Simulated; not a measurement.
# In4Sr2As4, PBE: a self-consistent calculation at fixed positions

Program: an electronic-structure code (development build), plane waves with its own PAW datasets. The cell matches entry 7707646 of the Crystallography Open Database, at 1.008 times its volume per atom.

## Input

Lengths are in Å, energies in eV and positions fractional. Keys for the starting density, mixing and convergence are left out.

```yaml
crystal:
  lattice:
    - [2.116733, 3.666287, 0.0]
    - [-2.116733, 3.666287, 0.0]
    - [0.0, 0.0, 18.158325]
  atoms:
    - { symbol: In, position: [0.33333, 0.33334, 0.1736] }
    - { symbol: In, position: [0.66667, 0.66666, 0.6736] }
    - { symbol: In, position: [0.33333, 0.33334, 0.3264] }
    - { symbol: In, position: [0.66667, 0.66666, 0.8264] }
    - { symbol: Sr, position: [0.0, 0.0, 0.0] }
    - { symbol: Sr, position: [0.0, 0.0, 0.5] }
    - { symbol: As, position: [0.33333, 0.33334, 0.60916] }
    - { symbol: As, position: [0.66667, 0.66666, 0.10916] }
    - { symbol: As, position: [0.33333, 0.33334, 0.89084] }
    - { symbol: As, position: [0.66667, 0.66666, 0.39084] }
kpoints:
  mp_grid: { grid: [5, 5, 1], shift: [0.0, 0.0, 0.5] }
magnetization:
  spin_polarized: false
scf:
  occupations: { method: cold, width: 0.0139 }
  lower_state_search: "off"
hamiltonian:
  pseudopotentials: { kind: paw }
  xc: pbe
basis:
  ecutwfc: 420
```

## Result

- Free energy: -48910.4896 eV per cell, -4891.0490 eV per atom (its zero depends on the PAW datasets)
- Energy extrapolated to zero smearing: -48910.4896 eV per cell
- Valence electrons: 132
- k-points at the start of the run: 5
- Spin: not polarised

Electrons near each atom are the smooth valence density's integral over a sphere (radii in Å: In 1.40, Sr 1.40, As 1.40). The spheres may overlap, only waves up to 11 Å⁻¹ are summed, and the values aren't ionic charges.

| Atom | Electrons |
|---|---|
| In 1 | 11.48 |
| In 2 | 11.48 |
| In 3 | 11.48 |
| In 4 | 11.48 |
| Sr 5 | 8.06 |
| Sr 6 | 8.06 |
| As 7 | 14.15 |
| As 8 | 14.15 |
| As 9 | 14.15 |
| As 10 | 14.15 |

Long-wave Fourier components of the smooth valence density, as its integral over the cell times exp(-iG·r), in electrons:

| h k l | d, Å | Re | Im |
|---|---|---|---|
| 0 0 2 | 9.079 | 1.43 | 0.00 |
| 0 0 4 | 4.540 | -45.8 | 0.00 |
| 0 1 0 | 3.666 | -29.2 | 0.00 |
| 1 0 0 | 3.666 | -29.2 | 0.00 |
| 1 1 0 | 3.666 | -29.2 | 0.00 |
| 1 1 1 | 3.594 | 1.97 | 0.00 |
| 1 1 -1 | 3.594 | -1.97 | 0.00 |
| 0 1 1 | 3.594 | -1.97 | 0.00 |
| 0 1 -1 | 3.594 | 1.97 | 0.00 |
| 1 0 1 | 3.594 | -1.97 | 0.00 |
| 1 0 -1 | 3.594 | 1.97 | 0.00 |
| 0 1 2 | 3.400 | 15.9 | 0.00 |
| 0 1 -2 | 3.400 | 15.9 | 0.00 |
| 1 0 2 | 3.400 | 15.9 | 0.00 |

This state isn't known to be the ground state.
